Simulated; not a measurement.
# Ga16Ni8Y8, PBE: a self-consistent calculation at fixed positions

Program: an electronic-structure code (development build), plane waves with its own PAW datasets. The cell is strained, with displaced atoms. It was generated, and needn't be a real material.

## Input

Lengths are in Å, energies in eV and positions fractional. Keys for the starting density, mixing and convergence are left out.

```yaml
crystal:
  lattice:
    - [4.172972, -0.011666, 6.623278]
    - [4.32967, -10.046425, -0.080072]
    - [4.210377, -0.101779, -6.646619]
  atoms:
    - { symbol: Ga, position: [0.199512, 0.136076, 0.154756] }
    - { symbol: Ga, position: [0.218456, 0.639705, 0.154833] }
    - { symbol: Ga, position: [0.708572, 0.142601, 0.656436] }
    - { symbol: Ga, position: [0.707697, 0.644542, 0.64589] }
    - { symbol: Ga, position: [0.108857, 0.358155, 0.549339] }
    - { symbol: Ga, position: [0.104504, 0.848664, 0.544625] }
    - { symbol: Ga, position: [0.610349, 0.345958, 0.054496] }
    - { symbol: Ga, position: [0.576585, 0.859321, 0.040161] }
    - { symbol: Ga, position: [0.284552, 0.357128, 0.354641] }
    - { symbol: Ga, position: [0.300375, 0.854325, 0.345016] }
    - { symbol: Ga, position: [0.787725, 0.364495, 0.849439] }
    - { symbol: Ga, position: [0.775662, 0.85749, 0.832719] }
    - { symbol: Ga, position: [0.398592, 0.147765, 0.94645] }
    - { symbol: Ga, position: [0.395938, 0.640155, 0.950996] }
    - { symbol: Ga, position: [0.882269, 0.1485, 0.446024] }
    - { symbol: Ga, position: [0.891581, 0.653229, 0.454441] }
    - { symbol: Ni, position: [0.039513, 0.203478, 0.765214] }
    - { symbol: Ni, position: [0.011975, 0.70235, 0.779923] }
    - { symbol: Ni, position: [0.52368, 0.209882, 0.279211] }
    - { symbol: Ni, position: [0.520848, 0.71184, 0.255417] }
    - { symbol: Ni, position: [0.468587, 0.300025, 0.728791] }
    - { symbol: Ni, position: [0.480536, 0.794061, 0.717789] }
    - { symbol: Ni, position: [0.98993, 0.286644, 0.248784] }
    - { symbol: Ni, position: [0.990382, 0.790719, 0.231196] }
    - { symbol: "Y", position: [0.156693, 0.433539, 0.915261] }
    - { symbol: "Y", position: [0.172818, 0.927653, 0.934149] }
    - { symbol: "Y", position: [0.66308, 0.429544, 0.409679] }
    - { symbol: "Y", position: [0.667696, 0.926013, 0.430328] }
    - { symbol: "Y", position: [0.345151, 0.06614, 0.59098] }
    - { symbol: "Y", position: [0.349729, 0.574588, 0.588856] }
    - { symbol: "Y", position: [0.843823, 0.061739, 0.093954] }
    - { symbol: "Y", position: [0.823176, 0.580029, 0.075393] }
kpoints:
  mp_grid: { grid: [3, 2, 3], shift: [0.5, 0.0, 0.5] }
magnetization:
  spin_polarized: false
scf:
  occupations: { method: fermi_dirac }
  lower_state_search: "off"
hamiltonian:
  pseudopotentials: { kind: paw }
  xc: pbe
basis:
  ecutwfc: 420
```

## Result

- Free energy: -138055.3129 eV per cell, -4314.2285 eV per atom (its zero depends on the PAW datasets)
- Energy extrapolated to zero smearing: -138055.0996 eV per cell
- Valence electrons: 440
- k-points at the start of the run: 10
- Spin: not polarised

Electrons near each atom are the smooth valence density's integral over a sphere (radii in Å: Ga 1.40, Ni 1.38, Y 1.40). The spheres may overlap, only waves up to 11 Å⁻¹ are summed, and the values aren't ionic charges.

| Atom | Electrons |
|---|---|
| Ga 1 | 12.17 |
| Ga 2 | 12.26 |
| Ga 3 | 12.19 |
| Ga 4 | 12.33 |
| Ga 5 | 12.30 |
| Ga 6 | 12.19 |
| Ga 7 | 12.26 |
| Ga 8 | 12.23 |
| Ga 9 | 12.27 |
| Ga 10 | 12.29 |
| Ga 11 | 12.15 |
| Ga 12 | 12.27 |
| Ga 13 | 12.20 |
| Ga 14 | 12.25 |
| Ga 15 | 12.26 |
| Ga 16 | 12.25 |
| Ni 17 | 17.76 |
| Ni 18 | 17.87 |
| Ni 19 | 17.78 |
| Ni 20 | 17.92 |
| Ni 21 | 17.85 |
| Ni 22 | 17.89 |
| Ni 23 | 17.80 |
| Ni 24 | 17.76 |
| Y 25 | 8.93 |
| Y 26 | 8.97 |
| Y 27 | 8.91 |
| Y 28 | 8.94 |
| Y 29 | 8.93 |
| Y 30 | 8.94 |
| Y 31 | 8.94 |
| Y 32 | 8.89 |

Long-wave Fourier components of the smooth valence density, as its integral over the cell times exp(-iG·r), in electrons:

| h k l | d, Å | Re | Im |
|---|---|---|---|
| 0 1 0 | 9.986 | 0.20 | 2.61 |
| 0 1 1 | 6.757 | -1.09 | 0.96 |
| 1 1 0 | 6.697 | -2.82 | -2.66 |
| 1 0 -1 | 6.634 | 0.65 | -0.20 |
| 1 0 0 | 6.631 | -4.90 | -3.21 |
| 0 0 1 | 6.629 | -3.50 | 0.17 |
| 1 -1 -1 | 5.561 | -2.13 | -7.80 |
| 1 1 -1 | 5.492 | 4.90 | 7.37 |
| 0 2 0 | 4.993 | -113 | -0.14 |
| 0 2 1 | 4.933 | 6.04 | 0.09 |
| 1 2 0 | 4.885 | 2.47 | -4.13 |
| 1 -1 0 | 4.809 | 1.25 | 2.17 |
| 0 1 -1 | 4.785 | 0.27 | 5.06 |
| 1 1 1 | 4.190 | 0.35 | -12.5 |

This state isn't known to be the ground state.
